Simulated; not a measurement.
# O2NaTl, PBEsol: a self-consistent calculation at fixed positions

Program: an electronic-structure code (development build), plane waves with its own PAW datasets. The cell matches entry 1538285 of the Crystallography Open Database, at 1.022 times its volume per atom.

## Input

Lengths are in Å, energies in eV and positions fractional. Keys for the starting density, mixing and convergence are left out.

```yaml
crystal:
  lattice:
    - [1.687449, 2.922742, 0.0]
    - [-1.687449, 2.922742, 0.0]
    - [0.0, -1.948495, 5.540876]
  atoms:
    - { symbol: O, position: [0.25, 0.25, 0.75] }
    - { symbol: O, position: [0.75, 0.75, 0.25] }
    - { symbol: Na, position: [0.5, 0.5, 0.5] }
    - { symbol: Tl, position: [0.0, 0.0, 0.0] }
kpoints:
  mp_grid: { grid: [6, 6, 3], shift: [0.5, 0.5, 0.5] }
magnetization:
  spin_polarized: false
scf:
  occupations: { method: fermi_dirac }
  lower_state_search: "off"
hamiltonian:
  pseudopotentials: { kind: paw }
  xc: pbesol
basis:
  ecutwfc: 420
```

## Result

- Free energy: -13892.3887 eV per cell, -3473.0972 eV per atom (its zero depends on the PAW datasets)
- Energy extrapolated to zero smearing: -13892.3884 eV per cell
- Valence electrons: 34
- k-points at the start of the run: 33
- Spin: not polarised

Electrons near each atom are the smooth valence density's integral over a sphere (radii in Å: O 0.95, Na 1.40, Tl 1.40). The spheres may overlap, only waves up to 11 Å⁻¹ are summed, and the values aren't ionic charges.

| Atom | Electrons |
|---|---|
| O 1 | 5.51 |
| O 2 | 5.51 |
| Na 3 | 8.46 |
| Tl 4 | 11.20 |

Long-wave Fourier components of the smooth valence density, as its integral over the cell times exp(-iG·r), in electrons:

| h k l | d, Å | Re | Im |
|---|---|---|---|
| 0 0 1 | 5.541 | 2.41 | 0.00 |
| 0 1 0 | 2.879 | 0.03 | 0.00 |
| 1 0 0 | 2.879 | 0.03 | 0.00 |
| 1 1 -1 | 2.879 | 0.03 | 0.00 |
| 0 0 2 | 2.770 | 4.33 | 0.00 |
| 0 1 -1 | 2.757 | 4.29 | 0.00 |
| 1 0 -1 | 2.757 | 4.29 | 0.00 |
| 1 1 0 | 2.757 | 4.29 | 0.00 |
| 0 1 1 | 2.391 | 18.6 | 0.00 |
| 1 0 1 | 2.391 | 18.6 | 0.00 |
| 1 1 -2 | 2.391 | 18.6 | 0.00 |
| 0 1 -2 | 2.195 | -1.10 | 0.00 |
| 1 0 -2 | 2.195 | -1.10 | 0.00 |
| 1 1 1 | 2.195 | -1.10 | 0.00 |

This state isn't known to be the ground state.
